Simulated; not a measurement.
# Cs, a composed functional: a self-consistent calculation at fixed positions

Program: an electronic-structure code (development build), plane waves with its own PAW datasets. The cell is a known structure type with other elements put in, at an estimated volume. It was generated, and needn't be a real material.

## Input

Lengths are in Å, energies in eV and positions fractional. Keys for the starting density, mixing and convergence are left out.

```yaml
crystal:
  lattice:
    - [-2.918234, 2.918234, 2.918234]
    - [2.918234, -2.918234, 2.918234]
    - [2.918234, 2.918234, -2.918234]
  atoms:
    - { symbol: Cs, position: [0.0, 0.0, 0.0] }
kpoints:
  mp_grid: { grid: [4, 4, 4], shift: [0.0, 0.0, 0.0] }
magnetization:
  spin_polarized: false
scf:
  occupations: { method: fermi_dirac, width: 0.0202 }
  lower_state_search: "off"
hamiltonian:
  pseudopotentials: { kind: paw }
  xc: { exchange: { pbe: 0.49, rpw86: 0.51 }, correlation: lyp }
basis:
  ecutwfc: 420
```

## Result

- Free energy: -5694.1205 eV per cell, -5694.1205 eV per atom (its zero depends on the PAW datasets)
- Energy extrapolated to zero smearing: -5694.1159 eV per cell
- Valence electrons: 9
- k-points at the start of the run: 8
- Spin: not polarised

Electrons near each atom are the smooth valence density's integral over a sphere (radii in Å: Cs 1.40). The spheres may overlap, only waves up to 11 Å⁻¹ are summed, and the values aren't ionic charges.

| Atom | Electrons |
|---|---|
| Cs 1 | 6.63 |

Long-wave Fourier components of the smooth valence density, as its integral over the cell times exp(-iG·r), in electrons:

| h k l | d, Å | Re | Im |
|---|---|---|---|
| 0 0 1 | 4.127 | 4.77 | 0.00 |
| 0 1 0 | 4.127 | 4.77 | 0.00 |
| 0 1 -1 | 4.127 | 4.77 | 0.00 |
| 1 0 0 | 4.127 | 4.77 | 0.00 |
| 1 0 -1 | 4.127 | 4.77 | 0.00 |
| 1 -1 0 | 4.127 | 4.77 | 0.00 |
| 1 1 -1 | 2.918 | 2.81 | 0.00 |
| 1 -1 1 | 2.918 | 2.81 | 0.00 |
| 1 -1 -1 | 2.918 | 2.81 | 0.00 |
| 0 1 1 | 2.383 | 1.57 | 0.00 |
| 0 1 -2 | 2.383 | 1.57 | 0.00 |
| 0 2 -1 | 2.383 | 1.57 | 0.00 |
| 1 0 1 | 2.383 | 1.57 | 0.00 |
| 1 0 -2 | 2.383 | 1.57 | 0.00 |

This state isn't known to be the ground state.
